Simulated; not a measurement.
# Ce4Se8Cu3, r2SCAN +U: a self-consistent calculation at fixed positions

Program: an electronic-structure code (development build), plane waves with its own PAW datasets. The cell is a crystal's, with a point defect. It was generated, and needn't be a real material.

## Input

Lengths are in Å, energies in eV and positions fractional. Keys for the starting density, mixing and convergence are left out.

```yaml
crystal:
  lattice:
    - [6.842333, 0.011921, 0.011309]
    - [0.013152, 7.529802, -0.006606]
    - [-1.072147, -0.008085, 7.095378]
  atoms:
    - { symbol: Ce, position: [0.827194, 0.041086, 0.220684] }
    - { symbol: Ce, position: [0.213189, 0.544025, 0.325874] }
    - { symbol: Ce, position: [0.191724, 0.966052, 0.795141] }
    - { symbol: Ce, position: [0.79666, 0.417694, 0.713647] }
    - { symbol: Se, position: [0.412424, 0.625277, 0.715259] }
    - { symbol: Se, position: [0.571239, 0.121222, 0.797124] }
    - { symbol: Se, position: [0.593614, 0.353736, 0.291263] }
    - { symbol: Se, position: [0.414734, 0.846175, 0.236909] }
    - { symbol: Cu, position: [0.423834, 0.165395, 0.465301] }
    - { symbol: Cu, position: [0.570045, 0.667133, 0.018289] }
    - { symbol: Cu, position: [0.396852, 0.328288, 0.918461] }
    - { symbol: Se, position: [0.064384, 0.247465, 0.484099] }
    - { symbol: Se, position: [0.934352, 0.710503, 0.014158] }
    - { symbol: Se, position: [0.892566, 0.767541, 0.484105] }
    - { symbol: Se, position: [0.124052, 0.265444, 0.986384] }
kpoints:
  mp_grid: { grid: [3, 3, 3], shift: [0.0, 0.0, 0.0] }
magnetization:
  spin_polarized: false
scf:
  occupations: { method: fermi_dirac }
hamiltonian:
  pseudopotentials: { kind: paw }
  xc: r2scan
  hubbard:
    projectors: all-electron-ortho-atomic
    sites:
      - { species: Ce, l: f, u_eff: 5.66 }
      - { species: Cu, l: d, u_eff: 5.58 }
basis:
  ecutwfc: 500
```

## Result

- Free energy: -90088.1659 eV per cell, -6005.8777 eV per atom (its zero depends on the PAW datasets)
- Energy extrapolated to zero smearing: -90087.9324 eV per cell
- Valence electrons: 233
- k-points at the start of the run: 14
- Spin: not polarised

Electrons near each atom are the smooth valence density's integral over a sphere (radii in Å: Ce 1.40, Se 1.40, Cu 1.40). The spheres may overlap, only waves up to 11 Å⁻¹ are summed, and the values aren't ionic charges.

| Atom | Electrons |
|---|---|
| Ce 1 | 9.20 |
| Ce 2 | 9.21 |
| Ce 3 | 9.20 |
| Ce 4 | 9.17 |
| Se 5 | 15.17 |
| Se 6 | 15.33 |
| Se 7 | 15.17 |
| Se 8 | 15.09 |
| Cu 9 | 18.55 |
| Cu 10 | 18.59 |
| Cu 11 | 19.08 |
| Se 12 | 15.30 |
| Se 13 | 15.15 |
| Se 14 | 15.11 |
| Se 15 | 15.52 |

Eigenvalues of the Hubbard occupation matrices (for one spin):

- Ce 1 4f: 0.00 0.01 0.01 0.01 0.01 0.02 0.44
- Ce 2 4f: 0.00 0.01 0.01 0.01 0.01 0.02 0.41
- Ce 3 4f: 0.00 0.00 0.01 0.01 0.01 0.01 0.44
- Ce 4 4f: 0.00 0.01 0.01 0.01 0.01 0.01 0.46
- Cu 9 3d: 0.97 0.99 0.99 0.99 0.99
- Cu 10 3d: 0.98 0.98 0.99 0.99 0.99
- Cu 11 3d: 0.97 0.98 0.99 0.99 0.99

Long-wave Fourier components of the smooth valence density, as its integral over the cell times exp(-iG·r), in electrons:

| h k l | d, Å | Re | Im |
|---|---|---|---|
| 0 1 0 | 7.530 | -10.8 | -18.1 |
| 0 0 1 | 7.097 | 12.3 | -0.01 |
| 1 0 0 | 6.767 | -35.3 | -13.7 |
| 1 0 -1 | 5.305 | -19.9 | 5.40 |
| 0 1 -1 | 5.169 | -24.6 | 19.2 |
| 0 1 1 | 5.160 | -2.92 | 9.96 |
| 1 1 0 | 5.041 | -14.9 | 9.71 |
| 1 -1 0 | 5.025 | 26.8 | -12.0 |
| 1 0 1 | 4.572 | -5.00 | -4.59 |
| 1 1 -1 | 4.344 | 0.81 | -7.91 |
| 1 -1 -1 | 4.329 | 13.9 | 6.71 |
| 1 1 1 | 3.910 | -1.05 | -7.98 |
| 1 -1 1 | 3.906 | 25.8 | 16.1 |
| 0 2 0 | 3.765 | -60.3 | -15.2 |

This state isn't known to be the ground state.
